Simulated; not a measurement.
# Cu3Nd4Mg2, PBE: a self-consistent calculation at fixed positions

Program: an electronic-structure code (development build), plane waves with its own PAW datasets. The cell is a crystal's, with a point defect. It was generated, and needn't be a real material.

## Input

Lengths are in Å, energies in eV and positions fractional. Keys for the starting density, mixing and convergence are left out.

```yaml
crystal:
  lattice:
    - [7.765818, 8.7e-05, 0.038542]
    - [8.7e-05, 7.689004, -0.005983]
    - [0.019018, -0.002952, 3.785144]
  atoms:
    - { symbol: Cu, position: [0.384522, 0.882302, 0.952333] }
    - { symbol: Cu, position: [0.128972, 0.374024, 0.040451] }
    - { symbol: Cu, position: [0.850889, 0.624085, 0.027598] }
    - { symbol: Nd, position: [0.159433, 0.649543, 0.546325] }
    - { symbol: Nd, position: [0.325981, 0.171277, 0.551204] }
    - { symbol: Nd, position: [0.825955, 0.363962, 0.507759] }
    - { symbol: Nd, position: [0.681543, 0.843365, 0.445664] }
    - { symbol: Mg, position: [0.021959, 0.989811, 0.029395] }
    - { symbol: Mg, position: [0.487882, 0.493825, 0.995752] }
kpoints:
  mp_grid: { grid: [3, 3, 5], shift: [0.5, 0.5, 0.0] }
magnetization:
  spin_polarized: false
scf:
  occupations: { method: fermi_dirac }
  lower_state_search: "off"
hamiltonian:
  pseudopotentials: { kind: paw }
  xc: pbe
basis:
  ecutwfc: 420
```

## Result

- Free energy: -53041.1053 eV per cell, -5893.4561 eV per atom (its zero depends on the PAW datasets)
- Energy extrapolated to zero smearing: -53039.8657 eV per cell
- Valence electrons: 133
- k-points at the start of the run: 23
- Spin: not polarised

Electrons near each atom are the smooth valence density's integral over a sphere (radii in Å: Cu 1.40, Nd 1.40, Mg 1.40). The spheres may overlap, only waves up to 11 Å⁻¹ are summed, and the values aren't ionic charges.

| Atom | Electrons |
|---|---|
| Cu 1 | 18.46 |
| Cu 2 | 18.59 |
| Cu 3 | 18.65 |
| Nd 4 | 11.55 |
| Nd 5 | 11.55 |
| Nd 6 | 11.58 |
| Nd 7 | 11.55 |
| Mg 8 | 8.91 |
| Mg 9 | 8.91 |

Long-wave Fourier components of the smooth valence density, as its integral over the cell times exp(-iG·r), in electrons:

| h k l | d, Å | Re | Im |
|---|---|---|---|
| 1 0 0 | 7.766 | 11.1 | -11.8 |
| 0 1 0 | 7.689 | -15.0 | 12.4 |
| 1 1 0 | 5.464 | -32.6 | -17.9 |
| 1 -1 0 | 5.464 | -6.44 | -2.67 |
| 2 0 0 | 3.883 | -7.28 | 14.0 |
| 0 2 0 | 3.845 | 5.49 | 18.6 |
| 0 0 1 | 3.785 | 29.8 | -0.59 |
| 2 1 0 | 3.466 | -5.92 | 7.43 |
| 2 -1 0 | 3.466 | 15.8 | 9.04 |
| 1 2 0 | 3.445 | 9.40 | -10.3 |
| 1 -2 0 | 3.445 | -8.89 | 9.85 |
| 1 0 1 | 3.416 | 15.0 | -18.5 |
| 0 1 -1 | 3.398 | -7.39 | 5.64 |
| 0 1 1 | 3.394 | -9.63 | 14.9 |

This state isn't known to be the ground state.
